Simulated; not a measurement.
# Ag2InLi, PBE: a self-consistent calculation at fixed positions

Program: an electronic-structure code (development build), plane waves with its own PAW datasets. The cell is strained, with displaced atoms. It was generated, and needn't be a real material.

## Input

Lengths are in Å, energies in eV and positions fractional. Keys for the starting density, mixing and convergence are left out.

```yaml
crystal:
  lattice:
    - [0.007104, 3.370624, 3.376856]
    - [3.384549, 0.002302, 3.381659]
    - [3.380118, 3.370995, 0.006734]
  atoms:
    - { symbol: Ag, position: [0.192646, 0.241449, 0.285617] }
    - { symbol: Ag, position: [0.738354, 0.758372, 0.733813] }
    - { symbol: In, position: [0.030081, 0.002443, 0.969538] }
    - { symbol: Li, position: [0.508811, 0.447244, 0.46978] }
kpoints:
  mp_grid: { grid: [5, 5, 5], shift: [0.0, 0.0, 0.0] }
magnetization:
  spin_polarized: false
scf:
  occupations: { method: gaussian, width: 0.0201 }
  lower_state_search: "off"
hamiltonian:
  pseudopotentials: { kind: paw }
  xc: pbe
basis:
  ecutwfc: 420
```

## Result

- Free energy: -20984.2806 eV per cell, -5246.0702 eV per atom (its zero depends on the PAW datasets)
- Energy extrapolated to zero smearing: -20984.2805 eV per cell
- Valence electrons: 54
- k-points at the start of the run: 63
- Spin: not polarised

Electrons near each atom are the smooth valence density's integral over a sphere (radii in Å: Ag 1.40, In 1.40, Li 1.40). The spheres may overlap, only waves up to 11 Å⁻¹ are summed, and the values aren't ionic charges.

| Atom | Electrons |
|---|---|
| Ag 1 | 18.05 |
| Ag 2 | 18.03 |
| In 3 | 11.50 |
| Li 4 | 2.68 |

Long-wave Fourier components of the smooth valence density, as the integral over the cell of the density times exp(-iG·r), in electrons:

| h k l | d, Å | Re | Im |
|---|---|---|---|
| 1 1 1 | 3.903 | 6.28 | -1.24 |
| 0 1 0 | 3.900 | 8.73 | -0.84 |
| 0 0 1 | 3.893 | 2.12 | 1.63 |
| 1 0 0 | 3.892 | 11.0 | -0.69 |
| 0 1 1 | 3.379 | -17.2 | 4.12 |
| 1 1 0 | 3.376 | -16.1 | -6.94 |
| 1 0 1 | 3.370 | -16.7 | -3.95 |
| 1 2 1 | 2.392 | 27.4 | 4.20 |
| 1 1 2 | 2.387 | 27.5 | 3.98 |
| 2 1 1 | 2.386 | 26.2 | 6.83 |
| 1 -1 0 | 2.385 | 27.4 | 2.77 |
| 0 1 -1 | 2.384 | 27.5 | 0.25 |
| 1 0 -1 | 2.384 | 25.9 | 2.80 |
| 1 2 2 | 2.039 | 2.67 | -0.58 |

This state isn't known to be the ground state.
